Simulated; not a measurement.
# Cu2FeC6N6, r2SCAN: a self-consistent calculation at fixed positions

Program: an electronic-structure code (development build), plane waves with its own PAW datasets. The cell matches entry 1010358 of the Crystallography Open Database, at 0.994 times its volume per atom.

## Input

Lengths are in Å, energies in eV and positions fractional. Keys for the starting density, mixing and convergence are left out.

```yaml
crystal:
  lattice:
    - [0.0, 4.98037168, 4.98037168]
    - [4.98037168, 0.0, 4.98037168]
    - [4.98037168, 4.98037168, 0.0]
  atoms:
    - { symbol: Cu, position: [0.5, 0.5, 0.5] }
    - { symbol: Cu, position: [0.25, 0.25, 0.25] }
    - { symbol: Fe, position: [0.0, 0.0, 0.0] }
    - { symbol: C, position: [0.81, 0.19, 0.19] }
    - { symbol: C, position: [0.81, 0.19, 0.81] }
    - { symbol: C, position: [0.19, 0.81, 0.81] }
    - { symbol: C, position: [0.19, 0.81, 0.19] }
    - { symbol: C, position: [0.81, 0.81, 0.19] }
    - { symbol: C, position: [0.19, 0.19, 0.81] }
    - { symbol: "N", position: [0.69, 0.31, 0.31] }
    - { symbol: "N", position: [0.69, 0.31, 0.69] }
    - { symbol: "N", position: [0.31, 0.69, 0.69] }
    - { symbol: "N", position: [0.31, 0.69, 0.31] }
    - { symbol: "N", position: [0.69, 0.69, 0.31] }
    - { symbol: "N", position: [0.31, 0.31, 0.69] }
kpoints:
  mp_grid: { grid: [3, 3, 3], shift: [0.0, 0.0, 0.0] }
magnetization:
  spin_polarized: false
scf:
  occupations: { method: fermi_dirac }
  lower_state_search: "off"
hamiltonian:
  pseudopotentials: { kind: paw }
  xc: r2scan
basis:
  ecutwfc: 500
```

## Result

- Free energy: -21555.7256 eV per cell, -1437.0484 eV per atom (its zero depends on the PAW datasets)
- Energy extrapolated to zero smearing: -21555.5547 eV per cell
- Valence electrons: 108
- k-points at the start of the run: 4
- Spin: not polarised

Electrons near each atom are the smooth valence density's integral over a sphere (radii in Å: Cu 1.40, Fe 1.40, C 1.06, N 1.02). The spheres may overlap, only waves up to 11 Å⁻¹ are summed, and the values aren't ionic charges.

| Atom | Electrons |
|---|---|
| Cu 1 | 20.12 |
| Cu 2 | 17.66 |
| Fe 3 | 17.55 |
| C 4 | 4.50 |
| C 5 | 4.50 |
| C 6 | 4.50 |
| C 7 | 4.50 |
| C 8 | 4.50 |
| C 9 | 4.50 |
| N 10 | 5.32 |
| N 11 | 5.32 |
| N 12 | 5.32 |
| N 13 | 5.32 |
| N 14 | 5.32 |
| N 15 | 5.32 |

Long-wave Fourier components of the smooth valence density, as its integral over the cell times exp(-iG·r), in electrons:

| h k l | d, Å | Re | Im |
|---|---|---|---|
| 0 0 1 | 5.751 | -5.34 | -17.1 |
| 0 1 0 | 5.751 | -5.34 | -17.1 |
| 1 0 0 | 5.751 | -5.34 | -17.1 |
| 1 1 1 | 5.751 | -5.34 | 17.1 |
| 0 1 1 | 4.980 | 33.2 | 0.00 |
| 1 0 1 | 4.980 | 33.2 | 0.00 |
| 1 1 0 | 4.980 | 33.2 | 0.00 |
| 0 1 -1 | 3.522 | 37.3 | 0.00 |
| 1 0 -1 | 3.522 | 37.3 | 0.00 |
| 1 1 2 | 3.522 | 37.3 | 0.00 |
| 1 2 1 | 3.522 | 37.3 | 0.00 |
| 1 -1 0 | 3.522 | 37.3 | 0.00 |
| 2 1 1 | 3.522 | 37.3 | 0.00 |
| 0 1 2 | 3.003 | -2.43 | 14.6 |

This state isn't known to be the ground state.
